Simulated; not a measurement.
# As4Th2, r2SCAN: a self-consistent calculation at fixed positions

Program: an electronic-structure code (development build), plane waves with its own PAW datasets. The cell is a known structure type with other elements put in, at an estimated volume, with no exact symmetry. It was generated, and needn't be a real material.

## Input

Lengths are in Å, energies in eV and positions fractional. Keys for the starting density, mixing and convergence are left out.

```yaml
crystal:
  lattice:
    - [4.0606115, -0.02609174, 0.02313062]
    - [-0.02609174, 3.92698562, -0.03954769]
    - [0.04854155, -0.08299711, 8.45882313]
  atoms:
    - { symbol: As, position: [0.004511, 0.007088, 0.993063] }
    - { symbol: As, position: [0.492859, 0.491102, 0.007734] }
    - { symbol: As, position: [0.484266, 0.007719, 0.637636] }
    - { symbol: As, position: [0.019992, 0.495693, 0.357083] }
    - { symbol: Th, position: [0.508283, 0.003385, 0.284334] }
    - { symbol: Th, position: [0.987463, 0.498964, 0.721518] }
kpoints:
  mp_grid: { grid: [5, 5, 2], shift: [0.5, 0.0, 0.0] }
magnetization:
  spin_polarized: false
scf:
  occupations: { method: fermi_dirac, width: 0.0983 }
  lower_state_search: "off"
hamiltonian:
  pseudopotentials: { kind: paw }
  xc: r2scan
basis:
  ecutwfc: 500
```

## Result

- Free energy: -45954.2911 eV per cell, -7659.0485 eV per atom (its zero depends on the PAW datasets)
- Energy extrapolated to zero smearing: -45954.2644 eV per cell
- Valence electrons: 84
- k-points at the start of the run: 26
- Spin: not polarised

Electrons near each atom are the smooth valence density's integral over a sphere (radii in Å: As 1.40, Th 1.40). The spheres may overlap, only waves up to 11 Å⁻¹ are summed, and the values aren't ionic charges.

| Atom | Electrons |
|---|---|
| As 1 | 14.09 |
| As 2 | 14.08 |
| As 3 | 14.41 |
| As 4 | 14.41 |
| Th 5 | 8.61 |
| Th 6 | 8.60 |

Long-wave Fourier components of the smooth valence density, as its integral over the cell times exp(-iG·r), in electrons:

| h k l | d, Å | Re | Im |
|---|---|---|---|
| 0 0 1 | 8.457 | 6.16 | -0.30 |
| 0 0 2 | 4.229 | 7.25 | 0.18 |
| 1 0 0 | 4.060 | -0.04 | -2.74 |
| 0 1 0 | 3.926 | 0.00 | -2.24 |
| 1 0 1 | 3.676 | 0.10 | -5.25 |
| 1 0 -1 | 3.644 | 0.94 | 6.67 |
| 0 1 -1 | 3.588 | -0.56 | -8.77 |
| 0 1 1 | 3.534 | -0.36 | 7.79 |
| 1 0 2 | 2.945 | -0.46 | 17.9 |
| 1 0 -2 | 2.912 | -0.96 | -19.2 |
| 0 1 -2 | 2.906 | 0.97 | 14.2 |
| 0 1 2 | 2.849 | 0.54 | -15.6 |
| 1 -1 0 | 2.841 | -6.59 | -0.04 |
| 0 0 3 | 2.819 | 39.6 | 0.51 |

This state isn't known to be the ground state.
